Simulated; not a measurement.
# ScPd2Sn, PBE: a self-consistent calculation at fixed positions

Program: an electronic-structure code (development build), plane waves with its own PAW datasets. The cell is a crystal's, with a point defect. It was generated, and needn't be a real material.

## Input

Lengths are in Å, energies in eV and positions fractional. Keys for the starting density, mixing and convergence are left out.

```yaml
crystal:
  lattice:
    - [0.024673, 3.307929, 3.321042]
    - [3.389949, -0.058327, 3.404042]
    - [3.257061, 3.25804, 0.074562]
  atoms:
    - { symbol: Sc, position: [0.489425, 0.477132, 0.508996] }
    - { symbol: Pd, position: [0.244548, 0.246128, 0.28004] }
    - { symbol: Pd, position: [0.708381, 0.762056, 0.756849] }
    - { symbol: Sn, position: [0.034779, 0.986839, 0.98269] }
kpoints:
  mp_grid: { grid: [5, 5, 5], shift: [0.0, 0.0, 0.0] }
magnetization:
  spin_polarized: false
scf:
  occupations: { method: fermi_dirac }
  lower_state_search: "off"
hamiltonian:
  pseudopotentials: { kind: paw }
  xc: pbe
basis:
  ecutwfc: 420
```

## Result

- Free energy: -22108.8833 eV per cell, -5527.2208 eV per atom (its zero depends on the PAW datasets)
- Energy extrapolated to zero smearing: -22108.8479 eV per cell
- Valence electrons: 61
- k-points at the start of the run: 63
- Spin: not polarised

Electrons near each atom are the smooth valence density's integral over a sphere (radii in Å: Sc 1.40, Pd 1.40, Sn 1.40). The spheres may overlap, only waves up to 11 Å⁻¹ are summed, and the values aren't ionic charges.

| Atom | Electrons |
|---|---|
| Sc 1 | 9.55 |
| Pd 2 | 17.35 |
| Pd 3 | 17.36 |
| Sn 4 | 12.37 |

Long-wave Fourier components of the smooth valence density, as the integral over the cell of the density times exp(-iG·r), in electrons:

| h k l | d, Å | Re | Im |
|---|---|---|---|
| 0 1 0 | 3.934 | 3.70 | -0.32 |
| 1 1 1 | 3.843 | 6.07 | -1.41 |
| 1 0 0 | 3.806 | -1.07 | -3.06 |
| 0 0 1 | 3.729 | 0.19 | 1.68 |
| 1 1 0 | 3.322 | -9.48 | -2.85 |
| 1 0 1 | 3.311 | -9.07 | -1.70 |
| 0 1 1 | 3.307 | -9.38 | 5.86 |
| 1 2 1 | 2.401 | 30.1 | 1.47 |
| 1 -1 0 | 2.379 | 29.2 | 0.90 |
| 0 1 -1 | 2.347 | 29.3 | 2.46 |
| 2 1 1 | 2.344 | 28.4 | 2.27 |
| 1 1 2 | 2.303 | 28.4 | -0.95 |
| 1 0 -1 | 2.290 | 27.7 | 3.27 |
| 0 2 1 | 2.040 | 0.69 | 0.56 |

This state isn't known to be the ground state.
